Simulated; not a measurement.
# ZrCs2Cl6, r2SCAN: a self-consistent calculation at fixed positions

Program: an electronic-structure code (development build), plane waves with its own PAW datasets. The cell is a known structure type with other elements put in, at an estimated volume. It was generated, and needn't be a real material.

## Input

Lengths are in Å, energies in eV and positions fractional. Keys for the starting density, mixing and convergence are left out.

```yaml
crystal:
  lattice:
    - [0.0, 5.209984, 5.209984]
    - [5.209984, 0.0, 5.209984]
    - [5.209984, 5.209984, 0.0]
  atoms:
    - { symbol: Zr, position: [0.0, 0.0, 0.0] }
    - { symbol: Cs, position: [0.25, 0.25, 0.25] }
    - { symbol: Cs, position: [0.75, 0.75, 0.75] }
    - { symbol: Cl, position: [0.76, 0.24, 0.24] }
    - { symbol: Cl, position: [0.24, 0.76, 0.24] }
    - { symbol: Cl, position: [0.24, 0.76, 0.76] }
    - { symbol: Cl, position: [0.76, 0.24, 0.76] }
    - { symbol: Cl, position: [0.24, 0.24, 0.76] }
    - { symbol: Cl, position: [0.76, 0.76, 0.24] }
kpoints:
  mp_grid: { grid: [3, 3, 3], shift: [0.0, 0.0, 0.0] }
magnetization:
  spin_polarized: false
scf:
  occupations: { method: fermi_dirac }
  lower_state_search: "off"
hamiltonian:
  pseudopotentials: { kind: paw }
  xc: r2scan
basis:
  ecutwfc: 500
```

## Result

- Free energy: -22088.9307 eV per cell, -2454.3256 eV per atom (its zero depends on the PAW datasets)
- Energy extrapolated to zero smearing: -22088.9307 eV per cell
- Valence electrons: 72
- k-points at the start of the run: 4
- Spin: not polarised

Electrons near each atom are the smooth valence density's integral over a sphere (radii in Å: Zr 1.40, Cs 1.40, Cl 1.28). The spheres may overlap, only waves up to 11 Å⁻¹ are summed, and the values aren't ionic charges.

| Atom | Electrons |
|---|---|
| Zr 1 | 9.85 |
| Cs 2 | 6.68 |
| Cs 3 | 6.68 |
| Cl 4 | 6.25 |
| Cl 5 | 6.25 |
| Cl 6 | 6.25 |
| Cl 7 | 6.25 |
| Cl 8 | 6.25 |
| Cl 9 | 6.25 |

Long-wave Fourier components of the smooth valence density, as its integral over the cell times exp(-iG·r), in electrons:

| h k l | d, Å | Re | Im |
|---|---|---|---|
| 0 0 1 | 6.016 | 11.7 | 0.00 |
| 0 1 0 | 6.016 | 11.7 | 0.00 |
| 1 0 0 | 6.016 | 11.7 | 0.00 |
| 1 1 1 | 6.016 | 11.7 | 0.00 |
| 0 1 1 | 5.210 | 8.35 | 0.00 |
| 1 0 1 | 5.210 | 8.35 | 0.00 |
| 1 1 0 | 5.210 | 8.35 | 0.00 |
| 0 1 -1 | 3.684 | 6.58 | 0.00 |
| 1 0 -1 | 3.684 | 6.58 | 0.00 |
| 1 1 2 | 3.684 | 6.58 | 0.00 |
| 1 2 1 | 3.684 | 6.58 | 0.00 |
| 1 -1 0 | 3.684 | 6.58 | 0.00 |
| 2 1 1 | 3.684 | 6.58 | 0.00 |
| 0 1 2 | 3.142 | 5.54 | 0.00 |

This state isn't known to be the ground state.
